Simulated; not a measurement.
# Gd2InZrO6, r2SCAN: a self-consistent calculation at fixed positions

Program: an electronic-structure code (development build), plane waves with its own PAW datasets. The cell is a known structure type with other elements put in, at an estimated volume. It was generated, and needn't be a real material.

## Input

Lengths are in Å, energies in eV and positions fractional. Keys for the starting density, mixing and convergence are left out.

```yaml
crystal:
  lattice:
    - [0.0, 4.09611141, 4.09611141]
    - [4.09611141, 0.0, 4.09611141]
    - [4.09611141, 4.09611141, 0.0]
  atoms:
    - { symbol: Gd, position: [0.25, 0.25, 0.25] }
    - { symbol: Gd, position: [0.75, 0.75, 0.75] }
    - { symbol: In, position: [0.0, 0.0, 0.0] }
    - { symbol: Zr, position: [0.5, 0.5, 0.5] }
    - { symbol: O, position: [0.7451, 0.2549, 0.2549] }
    - { symbol: O, position: [0.2549, 0.7451, 0.2549] }
    - { symbol: O, position: [0.2549, 0.7451, 0.7451] }
    - { symbol: O, position: [0.7451, 0.2549, 0.7451] }
    - { symbol: O, position: [0.2549, 0.2549, 0.7451] }
    - { symbol: O, position: [0.7451, 0.7451, 0.2549] }
kpoints:
  mp_grid: { grid: [4, 4, 4], shift: [0.0, 0.0, 0.0] }
magnetization:
  spin_polarized: true
scf:
  occupations: { method: cold, width: 0.1999 }
hamiltonian:
  pseudopotentials: { kind: paw }
  xc: r2scan
basis:
  ecutwfc: 500
```

## Result

- Free energy: -31922.5175 eV per cell, -3192.2518 eV per atom (its zero depends on the PAW datasets)
- Energy extrapolated to zero smearing: -31922.4934 eV per cell
- Valence electrons: 97
- k-points at the start of the run: 8
- Spin: collinear
- Total spin moment of the cell: about 13.6 μB

Electrons near each atom are the smooth valence density's integral over a sphere (radii in Å: Gd 1.40, In 1.40, Zr 1.40, O 0.95). The spheres may overlap, only waves up to 11 Å⁻¹ are summed, and the values aren't ionic charges. The spin moments are the program's own, from other spheres that don't overlap.

| Atom | Electrons | Spin moment, μB |
|---|---|---|
| Gd 1 | 15.51 | 6.70 |
| Gd 2 | 15.51 | 6.70 |
| In 3 | 12.02 | 0.00 |
| Zr 4 | 10.97 | 0.00 |
| O 5 | 5.77 | -0.02 |
| O 6 | 5.77 | -0.02 |
| O 7 | 5.77 | -0.02 |
| O 8 | 5.77 | -0.02 |
| O 9 | 5.77 | -0.02 |
| O 10 | 5.77 | -0.02 |

Long-wave Fourier components of the smooth valence density, as its integral over the cell times exp(-iG·r), in electrons:

| h k l | d, Å | Re | Im |
|---|---|---|---|
| 0 0 1 | 4.730 | 0.42 | 0.00 |
| 0 1 0 | 4.730 | 0.42 | 0.00 |
| 1 0 0 | 4.730 | 0.42 | 0.00 |
| 1 1 1 | 4.730 | 0.42 | 0.00 |
| 0 1 1 | 4.096 | 2.01 | 0.00 |
| 1 0 1 | 4.096 | 2.01 | 0.00 |
| 1 1 0 | 4.096 | 2.01 | 0.00 |
| 0 1 -1 | 2.896 | 24.4 | 0.00 |
| 1 0 -1 | 2.896 | 24.4 | 0.00 |
| 1 1 2 | 2.896 | 24.4 | 0.00 |
| 1 -1 0 | 2.896 | 24.4 | 0.00 |
| 1 2 1 | 2.896 | 24.4 | 0.00 |
| 2 1 1 | 2.896 | 24.4 | 0.00 |
| 0 1 2 | 2.470 | 1.96 | 0.00 |

This state isn't known to be the ground state.
